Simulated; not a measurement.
# B2N3Ce3Ni2, r2SCAN: a self-consistent calculation at fixed positions

Program: an electronic-structure code (development build), plane waves with its own PAW datasets. The cell is strained, with displaced atoms. It was generated, and needn't be a real material.

## Input

Lengths are in Å, energies in eV and positions fractional. Keys for the starting density, mixing and convergence are left out.

```yaml
crystal:
  lattice:
    - [0.019752, 3.744741, -0.054291]
    - [3.443662, 0.019752, -0.124597]
    - [2.084501, 2.03597, -10.432238]
  atoms:
    - { symbol: B, position: [0.193728, 0.194093, 0.600474] }
    - { symbol: B, position: [0.776877, 0.786043, 0.396867] }
    - { symbol: "N", position: [0.152298, 0.118972, 0.751136] }
    - { symbol: "N", position: [0.832171, 0.854653, 0.240685] }
    - { symbol: Ce, position: [0.443203, 0.335857, 0.253613] }
    - { symbol: Ce, position: [0.680046, 0.628363, 0.736606] }
    - { symbol: "N", position: [0.537308, 0.506873, 0.000223] }
    - { symbol: Ce, position: [0.931595, 0.977559, 0.994132] }
    - { symbol: Ni, position: [0.225962, 0.763859, 0.510258] }
    - { symbol: Ni, position: [0.706339, 0.202272, 0.50505] }
kpoints:
  mp_grid: { grid: [5, 5, 2], shift: [0.5, 0.5, 0.5] }
magnetization:
  spin_polarized: false
scf:
  occupations: { method: gaussian, width: 0.0212 }
  lower_state_search: standard
hamiltonian:
  pseudopotentials: { kind: paw }
  xc: r2scan
basis:
  ecutwfc: 500
```

## Result

- Free energy: -32937.0704 eV per cell, -3293.7070 eV per atom (its zero depends on the PAW datasets)
- Energy extrapolated to zero smearing: -32937.0691 eV per cell
- Valence electrons: 93
- k-points at the start of the run: 25
- Spin: not polarised

Electrons near each atom are the smooth valence density's integral over a sphere (radii in Å: B 1.15, N 1.02, Ce 1.40, Ni 1.38). The spheres may overlap, only waves up to 11 Å⁻¹ are summed, and the values aren't ionic charges.

| Atom | Electrons |
|---|---|
| B 1 | 3.47 |
| B 2 | 3.11 |
| N 3 | 4.99 |
| N 4 | 5.04 |
| Ce 5 | 9.53 |
| Ce 6 | 9.44 |
| N 7 | 4.86 |
| Ce 8 | 9.52 |
| Ni 9 | 18.34 |
| Ni 10 | 18.31 |

Long-wave Fourier components of the smooth valence density, as its integral over the cell times exp(-iG·r), in electrons:

| h k l | d, Å | Re | Im |
|---|---|---|---|
| 0 0 1 | 10.320 | -24.6 | 2.03 |
| 0 0 2 | 5.160 | 21.1 | -3.99 |
| 1 0 1 | 3.702 | 4.67 | 7.60 |
| 1 0 0 | 3.665 | -3.33 | 6.84 |
| 0 0 3 | 3.440 | -17.1 | 4.91 |
| 0 1 1 | 3.430 | -5.99 | 0.33 |
| 0 1 0 | 3.353 | 6.50 | 1.23 |
| 1 0 2 | 3.329 | 0.33 | -0.27 |
| 1 0 -1 | 3.249 | 0.72 | -0.21 |
| 0 1 2 | 3.165 | 7.40 | 1.70 |
| 0 1 -1 | 2.992 | -3.29 | 0.12 |
| 1 0 3 | 2.814 | 3.96 | 1.35 |
| 0 1 3 | 2.737 | -3.47 | 1.79 |
| 1 0 -2 | 2.734 | 2.72 | -0.11 |

This state isn't known to be the ground state.
